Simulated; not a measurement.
# PdSc, PBE: a self-consistent calculation at fixed positions

Program: an electronic-structure code (development build), plane waves with its own PAW datasets. The system is an isolated atom, molecule or cluster in a periodic box.

## Input

Lengths are in Å, energies in eV and positions fractional. Keys for the starting density, mixing and convergence are left out.

```yaml
crystal:
  lattice:
    - [9.142871, 0.0, 0.0]
    - [0.0, 8.991504, 0.0]
    - [0.0, 0.0, 9.042972]
  atoms:
    - { symbol: Pd, position: [0.185994, 0.340097, 0.487129] }
    - { symbol: Sc, position: [0.204157, 0.377679, 0.806301] }
kpoints:
  mp_grid: { grid: [1, 1, 1], shift: [0.0, 0.0, 0.0] }
magnetization:
  spin_polarized: false
scf:
  occupations: { method: fermi_dirac }
  lower_state_search: "off"
hamiltonian:
  pseudopotentials: { kind: paw }
  xc: pbe
basis:
  ecutwfc: 420
```

## Result

- Free energy: -9103.0597 eV per cell, -4551.5298 eV per atom (its zero depends on the PAW datasets)
- Energy extrapolated to zero smearing: -9102.9154 eV per cell
- Valence electrons: 29
- k-points at the start of the run: 1
- Spin: not polarised

Electrons near each atom are the smooth valence density's integral over a sphere (radii in Å: Pd 1.40, Sc 1.40). The spheres may overlap, only waves up to 11 Å⁻¹ are summed, and the values aren't ionic charges.

| Atom | Electrons |
|---|---|
| Pd 1 | 16.97 |
| Sc 2 | 9.23 |

Long-wave Fourier components of the smooth valence density, as its integral over the cell times exp(-iG·r), in electrons:

| h k l | d, Å | Re | Im |
|---|---|---|---|
| 1 0 0 | 9.143 | 9.55 | -25.4 |
| 0 0 1 | 9.043 | -13.9 | 8.05 |
| 0 1 0 | 8.992 | -16.3 | -21.4 |
| 1 0 1 | 6.429 | 1.69 | 14.1 |
| 1 0 -1 | 6.429 | -12.7 | 10.1 |
| 1 1 0 | 6.411 | -24.1 | 7.19 |
| 1 -1 0 | 6.411 | 13.5 | 21.6 |
| 0 1 1 | 6.376 | 11.6 | 6.05 |
| 0 1 -1 | 6.376 | 1.54 | 17.1 |
| 1 1 1 | 5.230 | 8.98 | -7.06 |
| 1 1 -1 | 5.230 | 16.5 | 4.80 |
| 1 -1 1 | 5.230 | -13.6 | -7.09 |
| 1 -1 -1 | 5.230 | -1.20 | -13.3 |
| 2 0 0 | 4.571 | -17.1 | -15.1 |

This state isn't known to be the ground state.
